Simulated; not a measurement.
# Pt3Se4Cs2, PBEsol with spin-orbit coupling: a self-consistent calculation at fixed positions

Program: an electronic-structure code (development build), plane waves with its own PAW datasets. The cell is a known structure type with other elements put in, at an estimated volume. It was generated, and needn't be a real material.

## Input

Lengths are in Å, energies in eV and positions fractional. Keys for the starting density, mixing and convergence are left out.

```yaml
crystal:
  lattice:
    - [-5.578332, 0.0, 3.282278]
    - [5.578332, 0.0, 3.282278]
    - [0.0, 6.985757, 3.282278]
  atoms:
    - { symbol: Pt, position: [0.0, 0.0, 0.0] }
    - { symbol: Se, position: [0.719, 0.049, 0.232] }
    - { symbol: Se, position: [0.281, 0.951, 0.768] }
    - { symbol: Se, position: [0.951, 0.281, 0.768] }
    - { symbol: Se, position: [0.049, 0.719, 0.232] }
    - { symbol: Pt, position: [0.0, 0.5, 0.0] }
    - { symbol: Pt, position: [0.5, 0.0, 0.0] }
    - { symbol: Cs, position: [0.658, 0.658, 0.684] }
    - { symbol: Cs, position: [0.342, 0.342, 0.316] }
kpoints:
  mp_grid: { grid: [4, 4, 3], shift: [0.5, 0.5, 0.0] }
magnetization:
  noncollinear: true
  spin_orbit: true
scf:
  occupations: { method: fermi_dirac }
hamiltonian:
  pseudopotentials: { kind: paw_fr }
  xc: pbesol
basis:
  ecutwfc: 420
```

## Result

- Free energy: -70136.6316 eV per cell, -7792.9591 eV per atom (its zero depends on the PAW datasets)
- Energy extrapolated to zero smearing: -70136.6302 eV per cell
- Valence electrons: 136
- k-points at the start of the run: 16
- Spin: spinor wavefunctions, with every site's spin moment under 0.01 μB

Electrons near each atom are the smooth valence density's integral over a sphere (radii in Å: Pt 1.40, Se 1.40, Cs 1.40). The spheres may overlap, only waves up to 11 Å⁻¹ are summed, and the values aren't ionic charges.

| Atom | Electrons |
|---|---|
| Pt 1 | 17.13 |
| Se 2 | 15.19 |
| Se 3 | 15.19 |
| Se 4 | 15.19 |
| Se 5 | 15.19 |
| Pt 6 | 17.04 |
| Pt 7 | 17.04 |
| Cs 8 | 6.70 |
| Cs 9 | 6.70 |

Long-wave Fourier components of the smooth valence density, as its integral over the cell times exp(-iG·r), in electrons:

| h k l | d, Å | Re | Im |
|---|---|---|---|
| 0 0 1 | 6.986 | 49.9 | 0.00 |
| 1 -1 0 | 5.578 | -30.1 | 0.00 |
| 1 0 0 | 5.244 | 29.6 | 0.00 |
| 1 0 1 | 5.244 | 29.6 | 0.00 |
| 0 1 0 | 5.244 | 29.6 | 0.00 |
| 0 1 1 | 5.244 | 29.6 | 0.00 |
| 1 -1 1 | 4.359 | -20.8 | 0.00 |
| 1 -1 -1 | 4.359 | -20.8 | 0.00 |
| 0 1 2 | 3.596 | 6.28 | 0.00 |
| 0 1 -1 | 3.596 | 6.28 | 0.00 |
| 1 0 2 | 3.596 | 6.28 | 0.00 |
| 1 0 -1 | 3.596 | 6.28 | 0.00 |
| 0 0 2 | 3.493 | -14.6 | 0.00 |
| 1 1 1 | 3.282 | 41.1 | 0.00 |

This state isn't known to be the ground state.
